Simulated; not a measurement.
# Au5S2, r2SCAN: a self-consistent calculation at fixed positions

Program: an electronic-structure code (development build), plane waves with its own PAW datasets. The cell is a crystal's, with a point defect. It was generated, and needn't be a real material.

## Input

Lengths are in Å, energies in eV and positions fractional. Keys for the starting density, mixing and convergence are left out.

```yaml
crystal:
  lattice:
    - [5.879817, -0.014133, 0.188414]
    - [-0.011878, 4.908349, -0.041234]
    - [0.154044, -0.040111, 4.844199]
  atoms:
    - { symbol: Au, position: [0.019563, 0.489621, 0.350166] }
    - { symbol: Au, position: [0.272536, 0.982926, 0.113554] }
    - { symbol: Au, position: [0.742548, 0.98358, 0.168472] }
    - { symbol: Au, position: [0.748132, 0.493965, 0.841374] }
    - { symbol: Au, position: [0.303789, 0.482815, 0.809298] }
    - { symbol: S, position: [0.039365, 0.969167, 0.666771] }
    - { symbol: S, position: [0.53997, 0.452828, 0.320597] }
kpoints:
  mp_grid: { grid: [3, 4, 4], shift: [0.5, 0.0, 0.0] }
magnetization:
  spin_polarized: false
scf:
  occupations: { method: fermi_dirac, width: 0.0106 }
  lower_state_search: "off"
hamiltonian:
  pseudopotentials: { kind: paw }
  xc: r2scan
basis:
  ecutwfc: 500
```

## Result

- Free energy: -67626.2524 eV per cell, -9660.8932 eV per atom (its zero depends on the PAW datasets)
- Energy extrapolated to zero smearing: -67626.2515 eV per cell
- Valence electrons: 107
- k-points at the start of the run: 26
- Spin: not polarised

Electrons near each atom are the smooth valence density's integral over a sphere (radii in Å: Au 1.40, S 1.32). The spheres may overlap, only waves up to 11 Å⁻¹ are summed, and the values aren't ionic charges.

| Atom | Electrons |
|---|---|
| Au 1 | 17.75 |
| Au 2 | 17.73 |
| Au 3 | 17.71 |
| Au 4 | 17.81 |
| Au 5 | 17.79 |
| S 6 | 5.08 |
| S 7 | 5.16 |

Long-wave Fourier components of the smooth valence density, as its integral over the cell times exp(-iG·r), in electrons:

| h k l | d, Å | Re | Im |
|---|---|---|---|
| 1 0 0 | 5.871 | 7.64 | -0.95 |
| 0 1 0 | 4.908 | -15.5 | -0.43 |
| 0 0 1 | 4.836 | 20.3 | -8.88 |
| 1 0 1 | 3.855 | -8.20 | -7.48 |
| 1 -1 0 | 3.773 | -4.50 | -1.63 |
| 1 1 0 | 3.758 | -5.56 | 0.28 |
| 1 0 -1 | 3.621 | -15.2 | 7.84 |
| 0 1 -1 | 3.474 | 10.1 | 28.6 |
| 0 1 1 | 3.417 | 13.5 | -25.2 |
| 1 -1 1 | 3.055 | 8.90 | 9.78 |
| 1 1 1 | 3.009 | 7.08 | 8.42 |
| 2 0 0 | 2.935 | -27.5 | 3.92 |
| 1 1 -1 | 2.928 | 2.26 | -19.5 |
| 1 -1 -1 | 2.900 | 0.30 | -20.1 |

This state isn't known to be the ground state.
